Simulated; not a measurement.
# Cu4Mg8, PBE: a self-consistent calculation at fixed positions

Program: an electronic-structure code (development build), plane waves with its own PAW datasets. The cell is strained, with displaced atoms. It was generated, and needn't be a real material.

## Input

Lengths are in Å, energies in eV and positions fractional. Keys for the starting density, mixing and convergence are left out.

```yaml
crystal:
  lattice:
    - [-2.642094, 4.549024, -0.004928]
    - [2.637951, -0.012409, 9.191338]
    - [2.626907, 4.540171, -0.002945]
  atoms:
    - { symbol: Cu, position: [0.51107, 0.015004, 0.765313] }
    - { symbol: Cu, position: [0.689115, 0.434914, 0.580411] }
    - { symbol: Cu, position: [0.452843, 0.976816, 0.204768] }
    - { symbol: Cu, position: [0.2083, 0.48101, 0.506721] }
    - { symbol: Mg, position: [0.016366, 0.046426, 0.22098] }
    - { symbol: Mg, position: [0.28942, 0.394145, 0.032046] }
    - { symbol: Mg, position: [0.950053, 0.931708, 0.877184] }
    - { symbol: Mg, position: [0.724768, 0.575232, 0.940064] }
    - { symbol: Mg, position: [0.41101, 0.300912, 0.432382] }
    - { symbol: Mg, position: [0.829698, 0.259321, 0.690897] }
    - { symbol: Mg, position: [0.473624, 0.751713, 0.537501] }
    - { symbol: Mg, position: [0.161279, 0.756517, 0.219678] }
kpoints:
  mp_grid: { grid: [4, 2, 4], shift: [0.5, 0.0, 0.0] }
magnetization:
  spin_polarized: false
scf:
  occupations: { method: fermi_dirac }
  lower_state_search: "off"
hamiltonian:
  pseudopotentials: { kind: paw }
  xc: pbe
basis:
  ecutwfc: 420
```

## Result

- Free energy: -41886.0745 eV per cell, -3490.5062 eV per atom (its zero depends on the PAW datasets)
- Energy extrapolated to zero smearing: -41885.9934 eV per cell
- Valence electrons: 156
- k-points at the start of the run: 16
- Spin: not polarised

Electrons near each atom are the smooth valence density's integral over a sphere (radii in Å: Cu 1.40, Mg 1.40). The spheres may overlap, only waves up to 11 Å⁻¹ are summed, and the values aren't ionic charges.

| Atom | Electrons |
|---|---|
| Cu 1 | 18.70 |
| Cu 2 | 18.86 |
| Cu 3 | 18.77 |
| Cu 4 | 18.72 |
| Mg 5 | 9.12 |
| Mg 6 | 9.33 |
| Mg 7 | 9.09 |
| Mg 8 | 9.00 |
| Mg 9 | 9.39 |
| Mg 10 | 9.52 |
| Mg 11 | 8.91 |
| Mg 12 | 8.99 |

Long-wave Fourier components of the smooth valence density, as its integral over the cell times exp(-iG·r), in electrons:

| h k l | d, Å | Re | Im |
|---|---|---|---|
| 0 1 0 | 9.190 | 0.12 | -8.42 |
| 0 2 0 | 4.595 | 48.2 | 28.0 |
| 1 0 1 | 4.545 | -22.5 | -2.31 |
| 1 -1 0 | 4.432 | -17.6 | -2.35 |
| 1 0 0 | 4.429 | -28.7 | -8.03 |
| 0 0 1 | 4.419 | -18.8 | 6.52 |
| 0 1 1 | 4.418 | 43.1 | 1.47 |
| 1 -1 1 | 4.077 | 10.7 | -15.3 |
| 1 1 1 | 4.071 | -4.36 | 0.18 |
| 1 -2 0 | 3.663 | -22.8 | 7.36 |
| 1 1 0 | 3.658 | -4.45 | 0.98 |
| 0 1 -1 | 3.654 | 20.5 | 22.3 |
| 0 2 1 | 3.653 | 5.06 | -6.06 |
| 1 -2 1 | 3.234 | -13.3 | 2.04 |

This state isn't known to be the ground state.
